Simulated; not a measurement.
# H2Th, PBE: a self-consistent calculation at fixed positions

Program: an electronic-structure code (development build), plane waves with its own PAW datasets. The cell is a known structure type with other elements put in, then strained and with its atoms displaced. It was generated, and needn't be a real material.

## Input

Lengths are in Å, energies in eV and positions fractional. Keys for the starting density, mixing and convergence are left out.

```yaml
crystal:
  lattice:
    - [3.915491, -0.026262, -0.022868]
    - [-1.98049, 3.477919, -0.004923]
    - [-0.02169, -0.017915, 3.779956]
  atoms:
    - { symbol: H, position: [0.352152, 0.674543, 0.497894] }
    - { symbol: H, position: [0.648711, 0.319729, 0.484218] }
    - { symbol: Th, position: [0.005659, 0.012562, 0.976193] }
kpoints:
  mp_grid: { grid: [5, 5, 5], shift: [0.0, 0.0, 0.0] }
magnetization:
  spin_polarized: false
scf:
  occupations: { method: cold, width: 0.0204 }
  lower_state_search: "off"
hamiltonian:
  pseudopotentials: { kind: paw }
  xc: pbe
basis:
  ecutwfc: 420
```

## Result

- Free energy: -13264.5657 eV per cell, -4421.5219 eV per atom (its zero depends on the PAW datasets)
- Energy extrapolated to zero smearing: -13264.5656 eV per cell
- Valence electrons: 14
- k-points at the start of the run: 63
- Spin: not polarised

Electrons near each atom are the smooth valence density's integral over a sphere (radii in Å: H 0.66, Th 1.40). The spheres may overlap, only waves up to 11 Å⁻¹ are summed, and the values aren't ionic charges.

| Atom | Electrons |
|---|---|
| H 1 | 0.54 |
| H 2 | 0.54 |
| Th 3 | 8.38 |

Long-wave Fourier components of the smooth valence density, as its integral over the cell times exp(-iG·r), in electrons:

| h k l | d, Å | Re | Im |
|---|---|---|---|
| 0 0 1 | 3.780 | 3.90 | 0.75 |
| 0 1 0 | 3.464 | 4.16 | -0.41 |
| 1 -1 0 | 3.428 | 4.06 | 0.23 |
| 1 0 0 | 3.389 | 3.76 | -0.17 |
| 0 1 -1 | 2.566 | 3.06 | -0.60 |
| 1 -1 -1 | 2.546 | 3.08 | -0.31 |
| 1 0 -1 | 2.542 | 3.10 | -0.49 |
| 0 1 1 | 2.542 | 2.96 | 0.21 |
| 1 -1 1 | 2.532 | 2.92 | 0.49 |
| 1 0 1 | 2.505 | 3.11 | 0.31 |
| 1 -2 0 | 2.001 | 1.99 | 0.11 |
| 1 1 0 | 1.978 | 1.88 | -0.11 |
| 2 -1 0 | 1.958 | 1.81 | -0.01 |
| 0 0 2 | 1.890 | 1.57 | 0.35 |

This state isn't known to be the ground state.
